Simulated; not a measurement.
# Yb2Br2O4H4, PBE: a self-consistent calculation at fixed positions

Program: an electronic-structure code (development build), plane waves with its own PAW datasets. The cell is a known structure type with other elements put in, then strained and with its atoms displaced. It was generated, and needn't be a real material.

## Input

Lengths are in Å, energies in eV and positions fractional. Keys for the starting density, mixing and convergence are left out.

```yaml
crystal:
  lattice:
    - [6.407891, -0.089694, -0.05006]
    - [-0.05123, 3.730712, 0.011257]
    - [-1.853438, 0.045361, 6.584685]
  atoms:
    - { symbol: Yb, position: [0.279304, 0.251441, 0.116411] }
    - { symbol: Yb, position: [0.70526, 0.755185, 0.889171] }
    - { symbol: Br, position: [0.228724, 0.750468, 0.425486] }
    - { symbol: Br, position: [0.761561, 0.243286, 0.569091] }
    - { symbol: O, position: [0.10203, 0.761413, 0.909692] }
    - { symbol: O, position: [0.886856, 0.243731, 0.091724] }
    - { symbol: H, position: [0.13653, 0.759089, 0.763229] }
    - { symbol: H, position: [0.864009, 0.255267, 0.231692] }
    - { symbol: O, position: [0.537998, 0.750113, 0.160245] }
    - { symbol: O, position: [0.45146, 0.246877, 0.848481] }
    - { symbol: H, position: [0.65385, 0.740077, 0.296085] }
    - { symbol: H, position: [0.354165, 0.25402, 0.698188] }
kpoints:
  mp_grid: { grid: [3, 5, 3], shift: [0.5, 0.0, 0.5] }
magnetization:
  spin_polarized: false
scf:
  occupations: { method: fermi_dirac, width: 0.0109 }
  lower_state_search: "off"
hamiltonian:
  pseudopotentials: { kind: paw }
  xc: pbe
basis:
  ecutwfc: 420
```

## Result

- Free energy: -35499.3062 eV per cell, -2958.2755 eV per atom (its zero depends on the PAW datasets)
- Energy extrapolated to zero smearing: -35499.2974 eV per cell
- Valence electrons: 90
- k-points at the start of the run: 23
- Spin: not polarised

Electrons near each atom are the smooth valence density's integral over a sphere (radii in Å: Yb 1.40, Br 1.40, O 0.95, H 0.66). The spheres may overlap, only waves up to 11 Å⁻¹ are summed, and the values aren't ionic charges.

| Atom | Electrons |
|---|---|
| Yb 1 | 21.88 |
| Yb 2 | 21.87 |
| Br 3 | 6.11 |
| Br 4 | 6.09 |
| O 5 | 5.72 |
| O 6 | 5.79 |
| H 7 | 0.80 |
| H 8 | 0.95 |
| O 9 | 5.79 |
| O 10 | 5.77 |
| H 11 | 0.94 |
| H 12 | 0.88 |

Long-wave Fourier components of the smooth valence density, as its integral over the cell times exp(-iG·r), in electrons:

| h k l | d, Å | Re | Im |
|---|---|---|---|
| 0 0 1 | 6.570 | 37.8 | -0.98 |
| 1 0 0 | 6.153 | -10.6 | -0.47 |
| 1 0 -1 | 5.284 | 15.8 | 0.97 |
| 1 0 1 | 3.973 | -25.6 | -0.84 |
| 0 1 0 | 3.730 | 1.25 | -0.03 |
| 1 0 -2 | 3.305 | 25.9 | 2.68 |
| 0 0 2 | 3.285 | 7.43 | 0.06 |
| 0 1 1 | 3.252 | -16.0 | 0.96 |
| 0 1 -1 | 3.235 | 17.4 | -0.51 |
| 1 -1 0 | 3.225 | 23.5 | 1.94 |
| 1 1 0 | 3.155 | -22.9 | -0.63 |
| 2 0 -1 | 3.142 | -21.1 | -2.94 |
| 1 -1 -1 | 3.085 | 19.0 | 1.78 |
| 2 0 0 | 3.077 | -26.0 | -2.57 |

This state isn't known to be the ground state.
